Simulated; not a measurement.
# Si2Ho2Sm, PBE: a self-consistent calculation at fixed positions

Program: an electronic-structure code (development build), plane waves with its own PAW datasets. The cell is a known structure type with other elements put in, at an estimated volume. It was generated, and needn't be a real material.

## Input

Lengths are in Å, energies in eV and positions fractional. Keys for the starting density, mixing and convergence are left out.

```yaml
crystal:
  lattice:
    - [0.0, 4.39218, 0.0]
    - [4.39218, 0.0, 0.0]
    - [2.19609, 2.19609, -5.403252]
  atoms:
    - { symbol: Si, position: [0.372, 0.372, 0.256] }
    - { symbol: Si, position: [0.628, 0.628, 0.744] }
    - { symbol: Ho, position: [0.75, 0.25, 0.5] }
    - { symbol: Ho, position: [0.25, 0.75, 0.5] }
    - { symbol: Sm, position: [0.0, 0.0, 0.0] }
kpoints:
  mp_grid: { grid: [5, 5, 4], shift: [0.0, 0.0, 0.0] }
magnetization:
  spin_polarized: false
scf:
  occupations: { method: gaussian, width: 0.0125 }
  lower_state_search: "off"
hamiltonian:
  pseudopotentials: { kind: paw }
  xc: pbe
basis:
  ecutwfc: 420
```

## Result

- Free energy: -32144.2125 eV per cell, -6428.8425 eV per atom (its zero depends on the PAW datasets)
- Energy extrapolated to zero smearing: -32144.2092 eV per cell
- Valence electrons: 66
- k-points at the start of the run: 33
- Spin: not polarised

Electrons near each atom are the smooth valence density's integral over a sphere (radii in Å: Si 1.40, Ho 1.40, Sm 1.40). The spheres may overlap, only waves up to 11 Å⁻¹ are summed, and the values aren't ionic charges.

| Atom | Electrons |
|---|---|
| Si 1 | 3.63 |
| Si 2 | 3.63 |
| Ho 3 | 19.49 |
| Ho 4 | 19.49 |
| Sm 5 | 13.68 |

Long-wave Fourier components of the smooth valence density, as its integral over the cell times exp(-iG·r), in electrons:

| h k l | d, Å | Re | Im |
|---|---|---|---|
| 0 0 1 | 5.403 | -23.4 | 0.00 |
| 0 1 0 | 4.069 | 8.16 | 0.00 |
| 0 1 1 | 4.069 | 8.16 | 0.00 |
| 1 0 0 | 4.069 | 8.16 | 0.00 |
| 1 0 1 | 4.069 | 8.16 | 0.00 |
| 1 1 1 | 3.106 | -16.4 | 0.00 |
| 1 -1 0 | 3.106 | -16.4 | 0.00 |
| 0 1 2 | 2.785 | 9.43 | 0.00 |
| 0 1 -1 | 2.785 | 9.43 | 0.00 |
| 1 0 2 | 2.785 | 9.43 | 0.00 |
| 1 0 -1 | 2.785 | 9.43 | 0.00 |
| 0 0 2 | 2.702 | 31.3 | 0.00 |
| 1 1 0 | 2.693 | 32.6 | 0.00 |
| 1 1 2 | 2.693 | 32.6 | 0.00 |

This state isn't known to be the ground state.
